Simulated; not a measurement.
# In6Ni4La2, r2SCAN: a self-consistent calculation at fixed positions

Program: an electronic-structure code (development build), plane waves with its own PAW datasets. The cell is a known structure type with other elements put in, at an estimated volume. It was generated, and needn't be a real material.

## Input

Lengths are in Å, energies in eV and positions fractional. Keys for the starting density, mixing and convergence are left out.

```yaml
crystal:
  lattice:
    - [5.596289, 4.309577, 0.0]
    - [5.596289, -4.309577, 0.0]
    - [0.0, 0.0, -5.65229]
  atoms:
    - { symbol: In, position: [0.4758, 0.9178, 0.75] }
    - { symbol: In, position: [0.5242, 0.0822, 0.25] }
    - { symbol: In, position: [0.9178, 0.4758, 0.25] }
    - { symbol: In, position: [0.0822, 0.5242, 0.75] }
    - { symbol: Ni, position: [0.2003, 0.2003, 0.0] }
    - { symbol: Ni, position: [0.7997, 0.7997, 0.5] }
    - { symbol: Ni, position: [0.7997, 0.7997, 0.0] }
    - { symbol: Ni, position: [0.2003, 0.2003, 0.5] }
    - { symbol: In, position: [0.0601, 0.9399, 0.75] }
    - { symbol: In, position: [0.9399, 0.0601, 0.25] }
    - { symbol: La, position: [0.6538, 0.3462, 0.75] }
    - { symbol: La, position: [0.3462, 0.6538, 0.25] }
kpoints:
  mp_grid: { grid: [3, 3, 3], shift: [0.5, 0.5, 0.5] }
magnetization:
  spin_polarized: false
scf:
  occupations: { method: fermi_dirac }
  lower_state_search: "off"
hamiltonian:
  pseudopotentials: { kind: paw }
  xc: r2scan
basis:
  ecutwfc: 500
```

## Result

- Free energy: -69585.2171 eV per cell, -5798.7681 eV per atom (its zero depends on the PAW datasets)
- Energy extrapolated to zero smearing: -69585.0958 eV per cell
- Valence electrons: 172
- k-points at the start of the run: 8
- Spin: not polarised

Electrons near each atom are the smooth valence density's integral over a sphere (radii in Å: In 1.40, Ni 1.38, La 1.40). The spheres may overlap, only waves up to 11 Å⁻¹ are summed, and the values aren't ionic charges.

| Atom | Electrons |
|---|---|
| In 1 | 11.56 |
| In 2 | 11.56 |
| In 3 | 11.56 |
| In 4 | 11.56 |
| Ni 5 | 17.49 |
| Ni 6 | 17.49 |
| Ni 7 | 17.49 |
| Ni 8 | 17.49 |
| In 9 | 11.62 |
| In 10 | 11.62 |
| La 11 | 8.07 |
| La 12 | 8.07 |

Long-wave Fourier components of the smooth valence density, as its integral over the cell times exp(-iG·r), in electrons:

| h k l | d, Å | Re | Im |
|---|---|---|---|
| 0 1 0 | 6.829 | 29.6 | 0.00 |
| 1 0 0 | 6.829 | 29.6 | 0.00 |
| 1 1 0 | 5.596 | -50.5 | 0.00 |
| 0 1 1 | 4.354 | -9.39 | 0.00 |
| 0 1 -1 | 4.354 | 9.39 | 0.00 |
| 1 0 1 | 4.354 | 9.39 | 0.00 |
| 1 0 -1 | 4.354 | -9.39 | 0.00 |
| 1 -1 0 | 4.310 | 35.9 | 0.00 |
| 1 -1 1 | 3.427 | 8.37 | 0.00 |
| 1 -1 -1 | 3.427 | -8.37 | 0.00 |
| 1 2 0 | 3.424 | -31.1 | 0.00 |
| 2 1 0 | 3.424 | -31.1 | 0.00 |
| 0 2 0 | 3.414 | -13.6 | 0.00 |
| 2 0 0 | 3.414 | -13.6 | 0.00 |

This state isn't known to be the ground state.
